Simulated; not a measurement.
# Pb4Ce2Li2, PBE: a self-consistent calculation at fixed positions

Program: an electronic-structure code (development build), plane waves with its own PAW datasets. The cell is a known structure type with other elements put in, at an estimated volume. It was generated, and needn't be a real material.

## Input

Lengths are in Å, energies in eV and positions fractional. Keys for the starting density, mixing and convergence are left out.

```yaml
crystal:
  lattice:
    - [4.58587247, 0.0, 0.0]
    - [2.29293673, -9.32030941, 0.0]
    - [0.0, 0.0, -4.66737605]
  atoms:
    - { symbol: Pb, position: [0.459, 0.082, 0.75] }
    - { symbol: Pb, position: [0.541, 0.918, 0.25] }
    - { symbol: Ce, position: [0.099, 0.802, 0.75] }
    - { symbol: Ce, position: [0.901, 0.198, 0.25] }
    - { symbol: Pb, position: [0.754, 0.492, 0.75] }
    - { symbol: Pb, position: [0.246, 0.508, 0.25] }
    - { symbol: Li, position: [0.316, 0.368, 0.75] }
    - { symbol: Li, position: [0.684, 0.632, 0.25] }
kpoints:
  mp_grid: { grid: [4, 2, 4], shift: [0.5, 0.0, 0.0] }
magnetization:
  spin_polarized: true
scf:
  occupations: { method: fermi_dirac, width: 0.0496 }
hamiltonian:
  pseudopotentials: { kind: paw }
  xc: pbe
basis:
  ecutwfc: 420
```

## Result

- Free energy: -61188.2190 eV per cell, -7648.5274 eV per atom (its zero depends on the PAW datasets)
- Energy extrapolated to zero smearing: -61188.1668 eV per cell
- Valence electrons: 86
- k-points at the start of the run: 16 (the crystal's symmetry wasn't imposed)
- Spin: collinear
- Total spin moment of the cell: about 0.0 μB

Electrons near each atom are the smooth valence density's integral over a sphere (radii in Å: Pb 1.40, Ce 1.40, Li 1.40). The spheres may overlap, only waves up to 11 Å⁻¹ are summed, and the values aren't ionic charges. The spin moments are the program's own, from other spheres that don't overlap.

| Atom | Electrons | Spin moment, μB |
|---|---|---|
| Pb 1 | 12.27 | 0.00 |
| Pb 2 | 12.27 | 0.00 |
| Ce 3 | 9.27 | 1.00 |
| Ce 4 | 9.27 | -1.00 |
| Pb 5 | 12.20 | 0.00 |
| Pb 6 | 12.20 | 0.00 |
| Li 7 | 3.11 | 0.00 |
| Li 8 | 3.11 | 0.00 |

Long-wave Fourier components of the smooth valence density, as its integral over the cell times exp(-iG·r), in electrons:

| h k l | d, Å | Re | Im |
|---|---|---|---|
| 0 1 0 | 9.320 | -0.27 | 0.00 |
| 0 2 0 | 4.660 | 19.1 | 0.00 |
| 1 1 0 | 4.453 | -9.09 | 0.00 |
| 1 0 0 | 4.453 | -9.09 | 0.00 |
| 0 1 1 | 4.173 | 0.85 | 0.00 |
| 0 1 -1 | 4.173 | -0.85 | 0.00 |
| 1 2 0 | 3.690 | -13.8 | 0.00 |
| 1 -1 0 | 3.690 | -13.8 | 0.00 |
| 0 2 1 | 3.298 | 2.20 | 0.00 |
| 0 2 -1 | 3.298 | -2.20 | 0.00 |
| 1 1 1 | 3.222 | 2.58 | 0.00 |
| 1 1 -1 | 3.222 | -2.58 | 0.00 |
| 1 0 1 | 3.222 | -2.58 | 0.00 |
| 1 0 -1 | 3.222 | 2.58 | 0.00 |

This state isn't known to be the ground state. An open f shell has many self-consistent states, and a run often ends in a higher one.
